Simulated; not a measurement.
# Pd2, PBE: a self-consistent calculation at fixed positions

Program: an electronic-structure code (development build), plane waves with its own PAW datasets. The cell is a known structure type with other elements put in, then strained and with its atoms displaced. It was generated, and needn't be a real material.

## Input

Lengths are in Å, energies in eV and positions fractional. Keys for the starting density, mixing and convergence are left out.

```yaml
crystal:
  lattice:
    - [2.568873, -0.01554, -0.049589]
    - [-1.297894, 2.283378, 0.041891]
    - [-0.079292, 0.031567, 4.056874]
  atoms:
    - { symbol: Pd, position: [0.476476, 0.734779, 0.246576] }
    - { symbol: Pd, position: [0.627915, 0.292844, 0.776043] }
kpoints:
  mp_grid: { grid: [8, 8, 5], shift: [0.0, 0.5, 0.5] }
magnetization:
  spin_polarized: false
scf:
  occupations: { method: fermi_dirac }
  lower_state_search: "off"
hamiltonian:
  pseudopotentials: { kind: paw }
  xc: pbe
basis:
  ecutwfc: 420
```

## Result

- Free energy: -13943.7606 eV per cell, -6971.8803 eV per atom (its zero depends on the PAW datasets)
- Energy extrapolated to zero smearing: -13943.7232 eV per cell
- Valence electrons: 36
- k-points at the start of the run: 160
- Spin: not polarised

Electrons near each atom are the smooth valence density's integral over a sphere (radii in Å: Pd 1.40). The spheres may overlap, only waves up to 11 Å⁻¹ are summed, and the values aren't ionic charges.

| Atom | Electrons |
|---|---|
| Pd 1 | 18.09 |
| Pd 2 | 18.09 |

Long-wave Fourier components of the smooth valence density, as its integral over the cell times exp(-iG·r), in electrons:

| h k l | d, Å | Re | Im |
|---|---|---|---|
| 0 0 1 | 4.054 | 2.58 | -0.18 |
| 0 1 0 | 2.275 | -3.18 | 0.28 |
| 1 -1 0 | 2.247 | -4.88 | 1.20 |
| 1 0 0 | 2.225 | -14.4 | 4.90 |
| 0 0 2 | 2.027 | -14.7 | 2.10 |
| 1 -1 -1 | 2.001 | -14.3 | 2.45 |
| 0 1 1 | 1.997 | 14.0 | -2.23 |
| 1 0 -1 | 1.972 | 5.20 | -1.37 |
| 0 1 -1 | 1.972 | -14.4 | 0.23 |
| 1 -1 1 | 1.932 | 12.3 | -3.99 |
| 1 0 1 | 1.929 | -6.93 | 2.92 |
| 1 -1 -2 | 1.537 | 0.96 | -0.09 |
| 0 1 2 | 1.525 | 3.09 | -0.72 |
| 1 0 -2 | 1.518 | 8.23 | -1.55 |

This state isn't known to be the ground state.
